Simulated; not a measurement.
# Ta10Sb6, r2SCAN: a self-consistent calculation at fixed positions

Program: an electronic-structure code (development build), plane waves with its own PAW datasets. The cell is a known structure type with other elements put in, then strained and with its atoms displaced. It was generated, and needn't be a real material.

## Input

Lengths are in Å, energies in eV and positions fractional. Keys for the starting density, mixing and convergence are left out.

```yaml
crystal:
  lattice:
    - [8.505595, 0.071676, 0.067703]
    - [-4.190724, 7.300579, -0.066927]
    - [0.052666, -0.02971, 6.585756]
  atoms:
    - { symbol: Ta, position: [0.277258, 0.009629, 0.198304] }
    - { symbol: Ta, position: [0.292635, 0.24532, 0.748677] }
    - { symbol: Ta, position: [0.970667, 0.270144, 0.189027] }
    - { symbol: Ta, position: [0.73265, 0.980177, 0.748509] }
    - { symbol: Ta, position: [0.760262, 0.740854, 0.238257] }
    - { symbol: Ta, position: [0.007913, 0.767683, 0.745989] }
    - { symbol: Sb, position: [0.594609, 0.010051, 0.232391] }
    - { symbol: Sb, position: [0.618407, 0.657493, 0.737761] }
    - { symbol: Sb, position: [0.007668, 0.653537, 0.28187] }
    - { symbol: Sb, position: [0.382976, 0.003679, 0.749607] }
    - { symbol: Sb, position: [0.334871, 0.320219, 0.233867] }
    - { symbol: Sb, position: [0.990196, 0.392534, 0.772197] }
    - { symbol: Ta, position: [0.297839, 0.708928, 0.001262] }
    - { symbol: Ta, position: [0.65791, 0.325772, 0.504516] }
    - { symbol: Ta, position: [0.712499, 0.325226, 0.97981] }
    - { symbol: Ta, position: [0.320061, 0.688031, 0.483115] }
kpoints:
  mp_grid: { grid: [3, 3, 3], shift: [0.5, 0.5, 0.0] }
magnetization:
  spin_polarized: false
scf:
  occupations: { method: fermi_dirac }
  lower_state_search: "off"
hamiltonian:
  pseudopotentials: { kind: paw }
  xc: r2scan
basis:
  ecutwfc: 500
```

## Result

- Free energy: -138419.7783 eV per cell, -8651.2361 eV per atom (its zero depends on the PAW datasets)
- Energy extrapolated to zero smearing: -138419.5292 eV per cell
- Valence electrons: 220
- k-points at the start of the run: 14
- Spin: not polarised

Electrons near each atom are the smooth valence density's integral over a sphere (radii in Å: Ta 1.40, Sb 1.40). The spheres may overlap, only waves up to 11 Å⁻¹ are summed, and the values aren't ionic charges.

| Atom | Electrons |
|---|---|
| Ta 1 | 11.22 |
| Ta 2 | 10.88 |
| Ta 3 | 10.88 |
| Ta 4 | 10.99 |
| Ta 5 | 10.78 |
| Ta 6 | 10.77 |
| Sb 7 | 13.26 |
| Sb 8 | 13.29 |
| Sb 9 | 13.34 |
| Sb 10 | 13.42 |
| Sb 11 | 13.25 |
| Sb 12 | 13.27 |
| Ta 13 | 10.97 |
| Ta 14 | 10.79 |
| Ta 15 | 11.07 |
| Ta 16 | 10.83 |

Long-wave Fourier components of the smooth valence density, as its integral over the cell times exp(-iG·r), in electrons:

| h k l | d, Å | Re | Im |
|---|---|---|---|
| 1 0 0 | 7.412 | -11.0 | -2.37 |
| 0 1 0 | 7.335 | 0.24 | 2.59 |
| 1 -1 0 | 7.304 | -27.4 | -11.5 |
| 0 0 1 | 6.585 | 9.04 | 2.11 |
| 1 0 1 | 4.946 | 0.55 | -5.16 |
| 1 -1 1 | 4.936 | -8.93 | 6.58 |
| 0 1 -1 | 4.923 | 7.90 | -7.10 |
| 1 0 -1 | 4.900 | 10.6 | 1.83 |
| 0 1 1 | 4.878 | 2.34 | -8.37 |
| 1 -1 -1 | 4.846 | -2.98 | 1.17 |
| 1 1 0 | 4.271 | -23.8 | -0.34 |
| 2 -1 0 | 4.252 | -20.9 | 0.36 |
| 1 -2 0 | 4.208 | -8.22 | -3.27 |
| 2 0 0 | 3.706 | -15.7 | 7.82 |

This state isn't known to be the ground state.
